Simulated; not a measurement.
# In4Ce2Hg2, a composed functional +U: a self-consistent calculation at fixed positions

Program: an electronic-structure code (development build), plane waves with its own PAW datasets. The cell is a known structure type with other elements put in, at an estimated volume. It was generated, and needn't be a real material.

## Input

Lengths are in Å, energies in eV and positions fractional. Keys for the starting density, mixing and convergence are left out.

```yaml
crystal:
  lattice:
    - [4.584497, 0.0, 0.0]
    - [2.292248, -9.769736, 0.0]
    - [0.0, 0.0, -4.498804]
  atoms:
    - { symbol: In, position: [0.465, 0.07, 0.75] }
    - { symbol: In, position: [0.535, 0.93, 0.25] }
    - { symbol: Ce, position: [0.1013, 0.7974, 0.75] }
    - { symbol: Ce, position: [0.8987, 0.2026, 0.25] }
    - { symbol: In, position: [0.3246, 0.3508, 0.75] }
    - { symbol: In, position: [0.6754, 0.6492, 0.25] }
    - { symbol: Hg, position: [0.751, 0.498, 0.75] }
    - { symbol: Hg, position: [0.249, 0.502, 0.25] }
kpoints:
  mp_grid: { grid: [4, 2, 4], shift: [0.0, 0.5, 0.5] }
magnetization:
  spin_polarized: false
scf:
  occupations: { method: cold, width: 0.1177 }
hamiltonian:
  pseudopotentials: { kind: paw }
  xc: { exchange: { rpbe: 0.35, slater: 0.65 }, correlation: lyp }
  hubbard:
    projectors: all-electron-ortho-atomic
    sites: [{ species: In, l: d, u_eff: 7.79 }]
basis:
  ecutwfc: 420
```

## Result

- Free energy: -61814.8132 eV per cell, -7726.8517 eV per atom (its zero depends on the PAW datasets)
- Energy extrapolated to zero smearing: -61814.7874 eV per cell
- Valence electrons: 116
- k-points at the start of the run: 8
- Spin: not polarised

Electrons near each atom are the smooth valence density's integral over a sphere (radii in Å: In 1.40, Ce 1.40, Hg 1.40). The spheres may overlap, only waves up to 11 Å⁻¹ are summed, and the values aren't ionic charges.

| Atom | Electrons |
|---|---|
| In 1 | 11.72 |
| In 2 | 11.72 |
| Ce 3 | 9.23 |
| Ce 4 | 9.23 |
| In 5 | 11.75 |
| In 6 | 11.75 |
| Hg 7 | 18.81 |
| Hg 8 | 18.81 |

Eigenvalues of the Hubbard occupation matrices (for one spin):

- In 1 4d: 1.00 1.00 1.00 1.00 1.00
- In 2 4d: 1.00 1.00 1.00 1.00 1.00
- In 5 4d: 1.00 1.00 1.00 1.00 1.00
- In 6 4d: 1.00 1.00 1.00 1.00 1.00

Long-wave Fourier components of the smooth valence density, as its integral over the cell times exp(-iG·r), in electrons:

| h k l | d, Å | Re | Im |
|---|---|---|---|
| 0 1 0 | 9.770 | -24.0 | 0.00 |
| 0 2 0 | 4.885 | 26.8 | 0.00 |
| 1 0 0 | 4.463 | -16.1 | 0.00 |
| 1 1 0 | 4.463 | -16.1 | 0.00 |
| 0 1 1 | 4.086 | 10.7 | 0.00 |
| 0 1 -1 | 4.086 | -10.7 | 0.00 |
| 1 -1 0 | 3.749 | -1.10 | 0.00 |
| 1 2 0 | 3.749 | -1.10 | 0.00 |
| 0 2 1 | 3.309 | -9.52 | 0.00 |
| 0 2 -1 | 3.309 | 9.52 | 0.00 |
| 0 3 0 | 3.257 | -15.1 | 0.00 |
| 1 1 1 | 3.168 | 2.72 | 0.00 |
| 1 1 -1 | 3.168 | -2.72 | 0.00 |
| 1 0 1 | 3.168 | -2.72 | 0.00 |

This state isn't known to be the ground state.
